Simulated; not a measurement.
# Y4Cr4O12, PBE +U: a self-consistent calculation at fixed positions

Program: an electronic-structure code (development build), plane waves with its own PAW datasets. The cell is a known structure type with other elements put in, at an estimated volume. It was generated, and needn't be a real material.

## Input

Lengths are in Å, energies in eV and positions fractional. Keys for the starting density, mixing and convergence are left out.

```yaml
crystal:
  lattice:
    - [3.60564662, 6.24515721, 0.0]
    - [-1.80282331, 3.1225786, 0.0]
    - [0.0, 0.0, 10.307449]
  atoms:
    - { symbol: "Y", position: [0.0, 0.0, 0.0] }
    - { symbol: "Y", position: [0.5, 0.0, 0.0] }
    - { symbol: "Y", position: [0.0, 0.0, 0.5] }
    - { symbol: "Y", position: [0.5, 0.0, 0.5] }
    - { symbol: Cr, position: [0.16665, 0.3334, 0.25] }
    - { symbol: Cr, position: [0.66665, 0.3334, 0.25] }
    - { symbol: Cr, position: [0.3333, 0.6667, 0.75] }
    - { symbol: Cr, position: [0.8333, 0.6667, 0.75] }
    - { symbol: O, position: [0.0, 0.0, 0.25] }
    - { symbol: O, position: [0.5, 0.0, 0.25] }
    - { symbol: O, position: [0.0, 0.0, 0.75] }
    - { symbol: O, position: [0.5, 0.0, 0.75] }
    - { symbol: O, position: [0.16665, 0.3334, 0.077] }
    - { symbol: O, position: [0.66665, 0.3334, 0.077] }
    - { symbol: O, position: [0.3333, 0.6667, 0.577] }
    - { symbol: O, position: [0.8333, 0.6667, 0.577] }
    - { symbol: O, position: [0.16665, 0.3334, 0.423] }
    - { symbol: O, position: [0.66665, 0.3334, 0.423] }
    - { symbol: O, position: [0.33335, 0.6667, 0.923] }
    - { symbol: O, position: [0.83335, 0.6667, 0.923] }
kpoints:
  mp_grid: { grid: [3, 6, 2], shift: [0.5, 0.0, 0.5] }
magnetization:
  spin_polarized: true
scf:
  occupations: { method: fermi_dirac }
hamiltonian:
  pseudopotentials: { kind: paw }
  xc: pbe
  hubbard:
    projectors: all-electron-ortho-atomic
    sites: [{ species: Cr, l: d, u_eff: 1.54 }]
basis:
  ecutwfc: 420
```

## Result

- Free energy: -35731.0069 eV per cell, -1786.5503 eV per atom (its zero depends on the PAW datasets)
- Energy extrapolated to zero smearing: -35730.8344 eV per cell
- Valence electrons: 172
- k-points at the start of the run: 18
- Spin: collinear
- Total spin moment of the cell: about 12.0 μB

Electrons near each atom are the smooth valence density's integral over a sphere (radii in Å: Y 1.40, Cr 1.40, O 0.95). The spheres may overlap, only waves up to 11 Å⁻¹ are summed, and the values aren't ionic charges. The spin moments are the program's own, from other spheres that don't overlap.

| Atom | Electrons | Spin moment, μB |
|---|---|---|
| Y 1 | 9.21 | 0.01 |
| Y 2 | 9.21 | 0.01 |
| Y 3 | 9.21 | 0.01 |
| Y 4 | 9.21 | 0.01 |
| Cr 5 | 14.38 | 2.26 |
| Cr 6 | 14.38 | 2.26 |
| Cr 7 | 14.38 | 2.26 |
| Cr 8 | 14.38 | 2.26 |
| O 9 | 5.67 | -0.08 |
| O 10 | 5.67 | -0.08 |
| O 11 | 5.67 | -0.08 |
| O 12 | 5.67 | -0.08 |
| O 13 | 5.87 | 0.00 |
| O 14 | 5.87 | 0.00 |
| O 15 | 5.87 | 0.00 |
| O 16 | 5.87 | 0.00 |
| O 17 | 5.87 | 0.00 |
| O 18 | 5.87 | 0.00 |
| O 19 | 5.87 | 0.00 |
| O 20 | 5.87 | 0.00 |

Long-wave Fourier components of the smooth valence density, as its integral over the cell times exp(-iG·r), in electrons:

| h k l | d, Å | Re | Im |
|---|---|---|---|
| 0 0 2 | 5.154 | -11.4 | 0.00 |
| 2 0 0 | 3.123 | 2.92 | -0.01 |
| 0 1 0 | 3.123 | 2.92 | 0.01 |
| 2 1 0 | 3.123 | 2.94 | 0.00 |
| 2 0 1 | 2.989 | -47.0 | -0.01 |
| 2 0 -1 | 2.989 | 47.0 | 0.02 |
| 0 1 1 | 2.989 | -47.0 | 0.01 |
| 0 1 -1 | 2.989 | 47.0 | -0.01 |
| 2 1 1 | 2.989 | 47.0 | 0.00 |
| 2 1 -1 | 2.989 | -47.1 | 0.00 |
| 2 0 2 | 2.671 | 9.50 | 0.01 |
| 2 0 -2 | 2.671 | 9.50 | 0.00 |
| 0 1 2 | 2.671 | 9.48 | 0.00 |
| 0 1 -2 | 2.671 | 9.48 | 0.00 |

This state isn't known to be the ground state.
